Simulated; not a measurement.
# Cu2Ni2Sb4, a composed functional: a self-consistent calculation at fixed positions

Program: an electronic-structure code (development build), plane waves with its own PAW datasets. The cell is strained, with displaced atoms. It was generated, and needn't be a real material.

## Input

Lengths are in Å, energies in eV and positions fractional. Keys for the starting density, mixing and convergence are left out.

```yaml
crystal:
  lattice:
    - [3.975778, 0.193576, -5.036322]
    - [-1.862248, 3.24961, -0.033114]
    - [3.862411, 0.031126, 4.946942]
  atoms:
    - { symbol: Cu, position: [0.992455, 0.843146, 0.962063] }
    - { symbol: Cu, position: [0.484101, 0.005772, 0.469015] }
    - { symbol: Ni, position: [0.317944, 0.086401, 0.782407] }
    - { symbol: Ni, position: [0.702883, 0.05662, 0.241985] }
    - { symbol: Sb, position: [0.001249, 0.690786, 0.279652] }
    - { symbol: Sb, position: [0.504543, 0.655185, 0.798135] }
    - { symbol: Sb, position: [0.410615, 0.221106, 0.160347] }
    - { symbol: Sb, position: [0.985699, 0.345089, 0.676865] }
kpoints:
  mp_grid: { grid: [3, 5, 3], shift: [0.0, 0.0, 0.0] }
magnetization:
  spin_polarized: false
scf:
  occupations: { method: gaussian, width: 0.0944 }
  lower_state_search: "off"
hamiltonian:
  pseudopotentials: { kind: paw }
  xc: { exchange: { b88: 0.68, slater: 0.32 }, correlation: pbe }
basis:
  ecutwfc: 420
```

## Result

- Free energy: -50551.0142 eV per cell, -6318.8768 eV per atom (its zero depends on the PAW datasets)
- Energy extrapolated to zero smearing: -50551.0058 eV per cell
- Valence electrons: 134
- k-points at the start of the run: 23
- Spin: not polarised

Electrons near each atom are the smooth valence density's integral over a sphere (radii in Å: Cu 1.40, Ni 1.38, Sb 1.40). The spheres may overlap, only waves up to 11 Å⁻¹ are summed, and the values aren't ionic charges.

| Atom | Electrons |
|---|---|
| Cu 1 | 19.38 |
| Cu 2 | 19.05 |
| Ni 3 | 18.87 |
| Ni 4 | 18.42 |
| Sb 5 | 13.36 |
| Sb 6 | 13.73 |
| Sb 7 | 13.85 |
| Sb 8 | 13.49 |

Long-wave Fourier components of the smooth valence density, as the integral over the cell of the density times exp(-iG·r), in electrons:

| h k l | d, Å | Re | Im |
|---|---|---|---|
| 1 0 0 | 5.777 | -9.78 | -5.48 |
| 0 0 1 | 5.588 | 6.54 | 0.70 |
| 1 0 -1 | 4.989 | -7.36 | -5.05 |
| 0 1 -1 | 3.526 | -0.72 | 21.3 |
| 1 -1 0 | 3.486 | -13.9 | -20.3 |
| 1 0 1 | 3.454 | 35.8 | -1.17 |
| 0 1 0 | 3.300 | 36.5 | -0.78 |
| 1 -1 1 | 3.284 | 27.6 | -0.54 |
| 2 0 -1 | 3.039 | 8.76 | -3.91 |
| 1 0 -2 | 2.956 | 2.82 | 1.85 |
| 2 0 0 | 2.889 | 37.7 | 15.5 |
| 1 1 -1 | 2.794 | -24.2 | 13.5 |
| 0 0 2 | 2.794 | -22.9 | 9.42 |
| 2 -1 0 | 2.746 | -18.2 | -17.7 |

This state isn't known to be the ground state. Spin polarisation was switched off, and a magnetic state may lie much lower.
